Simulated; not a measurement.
# CeSi2Cr2C, PBE: a self-consistent calculation at fixed positions

Program: an electronic-structure code (development build), plane waves with its own PAW datasets. The cell matches entry 1522008 of the Crystallography Open Database, at 0.975 times its volume per atom.

## Input

Lengths are in Å, energies in eV and positions fractional. Keys for the starting density, mixing and convergence are left out.

```yaml
crystal:
  lattice:
    - [3.980627, 0.0, 0.0]
    - [0.0, 3.980627, 0.0]
    - [0.0, 0.0, 5.243043]
  atoms:
    - { symbol: Ce, position: [0.0, 0.0, 0.0] }
    - { symbol: Si, position: [0.5, 0.5, 0.224] }
    - { symbol: Si, position: [0.5, 0.5, 0.776] }
    - { symbol: Cr, position: [0.0, 0.5, 0.5] }
    - { symbol: Cr, position: [0.5, 0.0, 0.5] }
    - { symbol: C, position: [0.0, 0.0, 0.5] }
kpoints:
  mp_grid: { grid: [5, 5, 4], shift: [0.5, 0.5, 0.5] }
magnetization:
  spin_polarized: false
scf:
  occupations: { method: fermi_dirac }
  lower_state_search: "off"
hamiltonian:
  pseudopotentials: { kind: paw }
  xc: pbe
basis:
  ecutwfc: 420
```

## Result

- Free energy: -14856.6781 eV per cell, -2476.1130 eV per atom (its zero depends on the PAW datasets)
- Energy extrapolated to zero smearing: -14856.5740 eV per cell
- Valence electrons: 52
- k-points at the start of the run: 12
- Spin: not polarised

Electrons near each atom are the smooth valence density's integral over a sphere (radii in Å: Ce 1.40, Si 1.40, Cr 1.40, C 1.06). The spheres may overlap, only waves up to 11 Å⁻¹ are summed, and the values aren't ionic charges.

| Atom | Electrons |
|---|---|
| Ce 1 | 9.45 |
| Si 2 | 3.76 |
| Si 3 | 3.76 |
| Cr 4 | 14.11 |
| Cr 5 | 14.11 |
| C 6 | 3.95 |

Long-wave Fourier components of the smooth valence density, as its integral over the cell times exp(-iG·r), in electrons:

| h k l | d, Å | Re | Im |
|---|---|---|---|
| 0 0 1 | 5.243 | -18.2 | 0.00 |
| 0 1 0 | 3.981 | 5.77 | 0.00 |
| 1 0 0 | 3.981 | 5.77 | 0.00 |
| 0 1 1 | 3.170 | 2.12 | 0.00 |
| 0 1 -1 | 3.170 | 2.12 | 0.00 |
| 1 0 1 | 3.170 | 2.12 | 0.00 |
| 1 0 -1 | 3.170 | 2.12 | 0.00 |
| 1 1 0 | 2.815 | -10.0 | 0.00 |
| 1 -1 0 | 2.815 | -10.0 | 0.00 |
| 0 0 2 | 2.622 | 21.1 | 0.00 |
| 1 1 1 | 2.480 | 17.6 | 0.00 |
| 1 1 -1 | 2.480 | 17.6 | 0.00 |
| 1 -1 1 | 2.480 | 17.6 | 0.00 |
| 1 -1 -1 | 2.480 | 17.6 | 0.00 |

This state isn't known to be the ground state.
